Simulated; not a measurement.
# La2Si4Al2, r2SCAN: a self-consistent calculation at fixed positions

Program: an electronic-structure code (development build), plane waves with its own PAW datasets. The cell is strained, with displaced atoms. It was generated, and needn't be a real material.

## Input

Lengths are in Å, energies in eV and positions fractional. Keys for the starting density, mixing and convergence are left out.

```yaml
crystal:
  lattice:
    - [2.046403, 3.665305, -0.006413]
    - [-2.168893, 3.736025, -0.005639]
    - [-0.00211, -0.018967, 11.461936]
  atoms:
    - { symbol: La, position: [0.939688, 0.96725, 0.192876] }
    - { symbol: La, position: [0.044708, 0.9668, 0.812476] }
    - { symbol: Si, position: [0.334954, 0.372298, 0.995229] }
    - { symbol: Si, position: [0.611672, 0.707334, 0.006715] }
    - { symbol: Si, position: [0.330456, 0.369018, 0.35862] }
    - { symbol: Si, position: [0.662812, 0.718019, 0.651086] }
    - { symbol: Al, position: [0.317721, 0.289229, 0.576302] }
    - { symbol: Al, position: [0.671506, 0.657668, 0.413161] }
kpoints:
  mp_grid: { grid: [5, 5, 2], shift: [0.5, 0.5, 0.0] }
magnetization:
  spin_polarized: false
scf:
  occupations: { method: gaussian, width: 0.092 }
  lower_state_search: "off"
hamiltonian:
  pseudopotentials: { kind: paw }
  xc: r2scan
basis:
  ecutwfc: 500
```

## Result

- Free energy: -16169.5592 eV per cell, -2021.1949 eV per atom (its zero depends on the PAW datasets)
- Energy extrapolated to zero smearing: -16169.5496 eV per cell
- Valence electrons: 44
- k-points at the start of the run: 26
- Spin: not polarised

Electrons near each atom are the smooth valence density's integral over a sphere (radii in Å: La 1.40, Si 1.40, Al 1.40). The spheres may overlap, only waves up to 11 Å⁻¹ are summed, and the values aren't ionic charges.

| Atom | Electrons |
|---|---|
| La 1 | 8.25 |
| La 2 | 8.24 |
| Si 3 | 3.45 |
| Si 4 | 3.46 |
| Si 5 | 3.55 |
| Si 6 | 3.48 |
| Al 7 | 2.14 |
| Al 8 | 2.10 |

Long-wave Fourier components of the smooth valence density, as the integral over the cell of the density times exp(-iG·r), in electrons:

| h k l | d, Å | Re | Im |
|---|---|---|---|
| 0 0 1 | 11.462 | 5.65 | -0.18 |
| 0 0 2 | 5.731 | -5.52 | 0.52 |
| 0 0 3 | 3.821 | -3.09 | 0.13 |
| 0 1 0 | 3.715 | 6.58 | 3.11 |
| 1 1 0 | 3.699 | 5.59 | 3.02 |
| 1 0 0 | 3.610 | 5.12 | 0.03 |
| 0 1 -1 | 3.535 | 5.00 | 0.40 |
| 0 1 1 | 3.533 | 2.14 | 1.82 |
| 1 1 -1 | 3.524 | -0.07 | 0.68 |
| 1 1 1 | 3.517 | 8.75 | 0.79 |
| 1 0 -1 | 3.445 | 1.36 | -0.19 |
| 1 0 1 | 3.441 | 4.59 | -0.02 |
| 0 1 -2 | 3.119 | -8.46 | -0.66 |
| 0 1 2 | 3.115 | -5.82 | -1.91 |

This state isn't known to be the ground state.
